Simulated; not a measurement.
# NaF2, PBE with spin-orbit coupling: a self-consistent calculation at fixed positions

Program: an electronic-structure code (development build), plane waves with its own PAW datasets. The cell is a crystal's, with a point defect. It was generated, and needn't be a real material.

## Input

Lengths are in Å, energies in eV and positions fractional. Keys for the starting density, mixing and convergence are left out.

```yaml
crystal:
  lattice:
    - [0.008847, 2.446512, 2.506475]
    - [2.572636, -0.065954, 2.581276]
    - [2.607896, 2.556574, -0.101214]
  atoms:
    - { symbol: Na, position: [0.001029, 0.977792, 0.060106] }
    - { symbol: F, position: [0.192972, 0.269384, 0.282608] }
    - { symbol: F, position: [0.74625, 0.724183, 0.875912] }
kpoints:
  mp_grid: { grid: [6, 6, 6], shift: [0.5, 0.5, 0.0] }
magnetization:
  noncollinear: true
  spin_orbit: true
scf:
  occupations: { method: fermi_dirac }
hamiltonian:
  pseudopotentials: { kind: paw_fr }
  xc: pbe
basis:
  ecutwfc: 420
```

## Result

- Free energy: -3102.1204 eV per cell, -1034.0401 eV per atom (its zero depends on the PAW datasets)
- Energy extrapolated to zero smearing: -3102.0497 eV per cell
- Valence electrons: 23
- k-points at the start of the run: 108
- Spin: spinor wavefunctions, with every site's spin moment under 0.01 μB

Electrons near each atom are the smooth valence density's integral over a sphere (radii in Å: Na 1.40, F 0.96). The spheres may overlap, only waves up to 11 Å⁻¹ are summed, and the values aren't ionic charges.

| Atom | Electrons |
|---|---|
| Na 1 | 8.83 |
| F 2 | 6.54 |
| F 3 | 6.55 |

Long-wave Fourier components of the smooth valence density, as its integral over the cell times exp(-iG·r), in electrons:

| h k l | d, Å | Re | Im |
|---|---|---|---|
| 0 0 1 | 3.064 | 9.06 | -4.00 |
| 0 1 0 | 3.009 | 5.09 | 0.91 |
| 1 1 1 | 2.906 | 3.19 | -0.65 |
| 1 0 0 | 2.892 | 8.33 | 0.29 |
| 1 1 0 | 2.590 | -3.45 | -1.24 |
| 0 1 1 | 2.586 | -2.59 | 3.02 |
| 1 0 1 | 2.530 | -2.67 | 0.34 |
| 0 1 -1 | 1.875 | 10.2 | 5.82 |
| 1 0 -1 | 1.838 | 10.1 | 6.27 |
| 1 1 2 | 1.823 | 8.11 | -6.97 |
| 1 2 1 | 1.821 | 11.5 | -2.33 |
| 1 -1 0 | 1.793 | 11.3 | 0.42 |
| 2 1 1 | 1.751 | 10.5 | -1.74 |
| 1 1 -1 | 1.595 | 2.59 | 1.12 |

A later search on this cell and these settings reached a state 52 meV per atom lower, so the state above isn't the ground state.
